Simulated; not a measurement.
# Ni2Y2In4, LDA +U: a self-consistent calculation at fixed positions

Program: an electronic-structure code (development build), plane waves with its own PAW datasets. The cell is strained, with displaced atoms. It was generated, and needn't be a real material.

## Input

Lengths are in Å, energies in eV and positions fractional. Keys for the starting density, mixing and convergence are left out.

```yaml
crystal:
  lattice:
    - [4.179809, -0.035446, -0.005129]
    - [2.1327, -5.080817, -0.016393]
    - [0.008676, -0.019377, -6.997113]
  atoms:
    - { symbol: Ni, position: [0.783079, 0.402261, 0.738531] }
    - { symbol: Ni, position: [0.210331, 0.558782, 0.228811] }
    - { symbol: "Y", position: [0.051092, 0.876495, 0.760441] }
    - { symbol: "Y", position: [0.933057, 0.153656, 0.241837] }
    - { symbol: In, position: [0.381755, 0.26608, 0.957571] }
    - { symbol: In, position: [0.61045, 0.724907, 0.452588] }
    - { symbol: In, position: [0.621493, 0.69848, 0.058653] }
    - { symbol: In, position: [0.364783, 0.292511, 0.560805] }
kpoints:
  mp_grid: { grid: [5, 4, 3], shift: [0.0, 0.5, 0.0] }
magnetization:
  spin_polarized: true
  magnetic_field: -11.8
scf:
  occupations: { method: fermi_dirac }
hamiltonian:
  pseudopotentials: { kind: paw }
  xc: lda
  hubbard:
    projectors: all-electron-ortho-atomic
    sites: [{ species: Ni, l: d, u_eff: 3.7 }]
basis:
  ecutwfc: 420
```

## Result

- Free energy: -40866.8814 eV per cell, -5108.3602 eV per atom (its zero depends on the PAW datasets)
- Energy extrapolated to zero smearing: -40866.8167 eV per cell
- Valence electrons: 110
- k-points at the start of the run: 30
- Spin: collinear, with every site's spin moment under 0.01 μB

Electrons near each atom are the smooth valence density's integral over a sphere (radii in Å: Ni 1.38, Y 1.40, In 1.40). The spheres may overlap, only waves up to 11 Å⁻¹ are summed, and the values aren't ionic charges.

| Atom | Electrons |
|---|---|
| Ni 1 | 17.99 |
| Ni 2 | 18.01 |
| Y 3 | 8.99 |
| Y 4 | 8.99 |
| In 5 | 11.88 |
| In 6 | 11.74 |
| In 7 | 11.84 |
| In 8 | 11.82 |

Long-wave Fourier components of the smooth valence density, as its integral over the cell times exp(-iG·r), in electrons:

| h k l | d, Å | Re | Im |
|---|---|---|---|
| 0 0 1 | 6.997 | 2.29 | -0.11 |
| 0 1 0 | 5.062 | -26.8 | -4.77 |
| 0 1 1 | 4.112 | 15.1 | 3.31 |
| 0 1 -1 | 4.091 | -16.0 | -2.84 |
| 1 1 0 | 3.886 | 0.55 | -0.61 |
| 1 0 0 | 3.840 | -7.02 | -0.12 |
| 0 0 2 | 3.498 | -14.0 | -8.36 |
| 1 1 1 | 3.404 | 13.3 | 6.47 |
| 1 1 -1 | 3.391 | -12.0 | -1.08 |
| 1 0 1 | 3.367 | -15.7 | -2.21 |
| 1 0 -1 | 3.366 | 16.9 | -2.26 |
| 0 1 2 | 2.885 | 10.7 | 10.4 |
| 0 1 -2 | 2.871 | 13.3 | -3.58 |
| 1 2 0 | 2.648 | 9.84 | -2.60 |

This state isn't known to be the ground state.
